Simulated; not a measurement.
# Ir4Cm2, PBE: a self-consistent calculation at fixed positions

Program: an electronic-structure code (development build), plane waves with its own PAW datasets. The cell is strained, with displaced atoms. It was generated, and needn't be a real material.

## Input

Lengths are in Å, energies in eV and positions fractional. Keys for the starting density, mixing and convergence are left out.

```yaml
crystal:
  lattice:
    - [-0.011284, 3.756449, 3.796941]
    - [3.665275, 0.067876, 3.717781]
    - [3.77654, 3.788554, -0.043389]
  atoms:
    - { symbol: Ir, position: [0.608124, 0.645513, 0.629515], spin: 1.0 }
    - { symbol: Ir, position: [0.142674, 0.60712, 0.625296], spin: -1.0 }
    - { symbol: Ir, position: [0.607456, 0.627655, 0.127998], spin: 1.0 }
    - { symbol: Ir, position: [0.635425, 0.135405, 0.60806], spin: -1.0 }
    - { symbol: Cm, position: [0.975423, 0.998083, 0.014289], spin: 7.0 }
    - { symbol: Cm, position: [0.253808, 0.263074, 0.251403], spin: -7.0 }
kpoints:
  mp_grid: { grid: [4, 4, 4], shift: [0.5, 0.5, 0.5] }
magnetization:
  spin_polarized: true
scf:
  occupations: { method: fermi_dirac, width: 0.0125 }
hamiltonian:
  pseudopotentials: { kind: paw }
  xc: pbe
basis:
  ecutwfc: 420
```

## Result

- Free energy: -80133.4416 eV per cell, -13355.5736 eV per atom (its zero depends on the PAW datasets)
- Energy extrapolated to zero smearing: -80133.4408 eV per cell
- Valence electrons: 104
- k-points at the start of the run: 32
- Spin: collinear
- Total spin moment of the cell: about 0.0 μB

Electrons near each atom are the smooth valence density's integral over a sphere (radii in Å: Ir 1.40, Cm 1.40). The spheres may overlap, only waves up to 11 Å⁻¹ are summed, and the values aren't ionic charges. The spin moments are the program's own, from other spheres that don't overlap.

| Atom | Electrons | Spin moment, μB |
|---|---|---|
| Ir 1 | 16.24 | 0.00 |
| Ir 2 | 16.24 | 0.00 |
| Ir 3 | 16.23 | -0.01 |
| Ir 4 | 16.29 | 0.00 |
| Cm 5 | 15.56 | 6.56 |
| Cm 6 | 15.57 | -6.53 |

Long-wave Fourier components of the smooth valence density, as its integral over the cell times exp(-iG·r), in electrons:

| h k l | d, Å | Re | Im |
|---|---|---|---|
| 0 0 1 | 4.399 | -6.53 | 3.42 |
| 1 0 0 | 4.348 | -8.31 | 5.03 |
| 1 1 1 | 4.332 | -3.12 | -5.52 |
| 0 1 0 | 4.228 | -6.68 | 5.25 |
| 1 1 0 | 3.777 | 2.31 | 3.15 |
| 1 0 1 | 3.737 | 1.65 | 1.06 |
| 0 1 1 | 3.724 | -0.61 | 0.36 |
| 1 0 -1 | 2.697 | 16.5 | 1.42 |
| 1 1 2 | 2.674 | 16.6 | -0.24 |
| 2 1 1 | 2.670 | 16.2 | 2.09 |
| 0 1 -1 | 2.643 | 16.4 | 1.83 |
| 1 2 1 | 2.610 | 16.0 | 2.90 |
| 1 -1 0 | 2.603 | 15.9 | 6.59 |
| 2 1 0 | 2.294 | 15.6 | 20.9 |

This state isn't known to be the ground state. An open f shell has many self-consistent states, and a run often ends in a higher one.
